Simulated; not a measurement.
# Si2Te4, r2SCAN: a self-consistent calculation at fixed positions

Program: an electronic-structure code (development build), plane waves with its own PAW datasets. The cell is a known structure type with other elements put in, at an estimated volume, with no exact symmetry. It was generated, and needn't be a real material.

## Input

Lengths are in Å, energies in eV and positions fractional. Keys for the starting density, mixing and convergence are left out.

```yaml
crystal:
  lattice:
    - [-3.59781357, 3.55844653, 3.04870519]
    - [3.57692851, -3.56224795, 3.02865378]
    - [3.58155865, 3.54599302, -3.05316721]
  atoms:
    - { symbol: Si, position: [0.223921, 0.218853, 0.008416] }
    - { symbol: Si, position: [0.732974, 0.785338, 0.021312] }
    - { symbol: Te, position: [0.633492, 0.151102, 0.786482] }
    - { symbol: Te, position: [0.112613, 0.291471, 0.451277] }
    - { symbol: Te, position: [0.365955, 0.889358, 0.204668] }
    - { symbol: Te, position: [0.832737, 0.657814, 0.514989] }
kpoints:
  mp_grid: { grid: [4, 4, 4], shift: [0.5, 0.0, 0.0] }
magnetization:
  spin_polarized: false
scf:
  occupations: { method: fermi_dirac, width: 0.1426 }
  lower_state_search: "off"
hamiltonian:
  pseudopotentials: { kind: paw }
  xc: r2scan
basis:
  ecutwfc: 500
```

## Result

- Free energy: -29254.0603 eV per cell, -4875.6767 eV per atom (its zero depends on the PAW datasets)
- Energy extrapolated to zero smearing: -29253.9359 eV per cell
- Valence electrons: 72
- k-points at the start of the run: 32
- Spin: not polarised

Electrons near each atom are the smooth valence density's integral over a sphere (radii in Å: Si 1.40, Te 1.40). The spheres may overlap, only waves up to 11 Å⁻¹ are summed, and the values aren't ionic charges.

| Atom | Electrons |
|---|---|
| Si 1 | 2.89 |
| Si 2 | 2.93 |
| Te 3 | 13.98 |
| Te 4 | 14.04 |
| Te 5 | 14.02 |
| Te 6 | 13.97 |

Long-wave Fourier components of the smooth valence density, as its integral over the cell times exp(-iG·r), in electrons:

| h k l | d, Å | Re | Im |
|---|---|---|---|
| 1 -1 0 | 5.054 | -9.30 | -2.46 |
| 0 0 1 | 5.031 | -13.6 | -2.92 |
| 1 0 -1 | 4.649 | 1.92 | -1.12 |
| 0 1 -1 | 4.621 | 2.01 | 2.85 |
| 0 1 0 | 4.617 | 7.63 | -3.75 |
| 1 0 0 | 4.615 | -0.81 | 2.71 |
| 1 -1 -1 | 3.579 | -15.3 | 1.45 |
| 1 -1 1 | 3.552 | -8.19 | -1.38 |
| 1 1 -1 | 3.039 | 34.7 | 0.95 |
| 2 -1 -1 | 2.840 | -28.1 | -2.52 |
| 1 0 -2 | 2.833 | 21.9 | -1.17 |
| 1 -2 0 | 2.827 | -28.8 | -0.38 |
| 2 -1 0 | 2.825 | 28.1 | 4.63 |
| 1 -2 1 | 2.821 | 26.8 | 1.89 |

This state isn't known to be the ground state.
